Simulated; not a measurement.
# Fe6O8, a composed functional: a self-consistent calculation at fixed positions

Program: an electronic-structure code (development build), plane waves with its own PAW datasets. The cell is a slab in vacuum. It was generated, and needn't be a real material.

## Input

Lengths are in Å, energies in eV and positions fractional. Keys for the starting density, mixing and convergence are left out.

```yaml
crystal:
  lattice:
    - [6.079027, 0.0, 0.0]
    - [3.138941, 5.116422, 0.0]
    - [0.0, 0.0, 21.44792356]
  atoms:
    - { symbol: Fe, position: [0.417, 0.451292, 0.60369124] }
    - { symbol: Fe, position: [0.099155, 0.113332, 0.5483364] }
    - { symbol: Fe, position: [0.605903, 0.597518, 0.45414992] }
    - { symbol: Fe, position: [0.104741, 0.610115, 0.45909975] }
    - { symbol: Fe, position: [0.751008, 0.784196, 0.57249914] }
    - { symbol: Fe, position: [0.603488, 0.116893, 0.45852949] }
    - { symbol: O, position: [0.275356, 0.281069, 0.40380479] }
    - { symbol: O, position: [0.43298, 0.93806, 0.51235984] }
    - { symbol: O, position: [0.420936, 0.437191, 0.50988778] }
    - { symbol: O, position: [0.908739, 0.488632, 0.51399933] }
    - { symbol: O, position: [0.756306, 0.291073, 0.39630876] }
    - { symbol: O, position: [0.924345, 0.932942, 0.51364102] }
    - { symbol: O, position: [0.283731, 0.752528, 0.40155893] }
    - { symbol: O, position: [0.763236, 0.767986, 0.40010477] }
kpoints:
  mp_grid: { grid: [4, 4, 1], shift: [0.0, 0.0, 0.0] }
magnetization:
  spin_polarized: false
scf:
  occupations: { method: cold, width: 0.2185 }
  lower_state_search: "off"
hamiltonian:
  pseudopotentials: { kind: paw }
  xc:
    exchange: { pbe: { weight: 1.0, kappa: 0.669, mu: 0.1732 } }
    correlation: lda
efield:
  axis: 3
  dipole_correction: true
  amplitude: 0.039
basis:
  ecutwfc: 420
```

## Result

- Free energy: -31488.6861 eV per cell, -2249.1919 eV per atom (its zero depends on the PAW datasets)
- Energy extrapolated to zero smearing: -31488.6800 eV per cell
- Valence electrons: 144
- k-points at the start of the run: 10
- Spin: not polarised

Electrons near each atom are the smooth valence density's integral over a sphere (radii in Å: Fe 1.40, O 0.95). The spheres may overlap, only waves up to 11 Å⁻¹ are summed, and the values aren't ionic charges.

| Atom | Electrons |
|---|---|
| Fe 1 | 15.04 |
| Fe 2 | 15.49 |
| Fe 3 | 15.72 |
| Fe 4 | 15.80 |
| Fe 5 | 15.35 |
| Fe 6 | 15.65 |
| O 7 | 5.33 |
| O 8 | 5.58 |
| O 9 | 5.61 |
| O 10 | 5.62 |
| O 11 | 5.31 |
| O 12 | 5.60 |
| O 13 | 5.33 |
| O 14 | 5.38 |

Long-wave Fourier components of the smooth valence density, as the integral over the cell of the density times exp(-iG·r), in electrons:

| h k l | d, Å | Re | Im |
|---|---|---|---|
| 0 0 1 | 21.448 | -131 | -3.57 |
| 0 0 2 | 10.724 | 96.4 | 6.49 |
| 0 0 3 | 7.149 | -52.4 | -8.27 |
| 0 0 4 | 5.362 | 12.6 | 8.91 |
| 1 1 0 | 5.271 | -3.78 | 15.1 |
| 1 0 0 | 5.182 | -13.3 | 8.08 |
| 1 1 1 | 5.119 | 4.17 | -12.3 |
| 1 1 -1 | 5.119 | 4.88 | -13.5 |
| 0 1 0 | 5.116 | -13.6 | 9.86 |
| 1 0 1 | 5.037 | 13.7 | -7.67 |
| 1 0 -1 | 5.037 | 7.52 | -7.96 |
| 0 1 1 | 4.977 | 12.1 | -8.62 |
| 0 1 -1 | 4.977 | 9.54 | -10.1 |
| 1 1 2 | 4.730 | -7.66 | 7.00 |

This state isn't known to be the ground state. Spin polarisation was switched off, and a magnetic state may lie much lower.
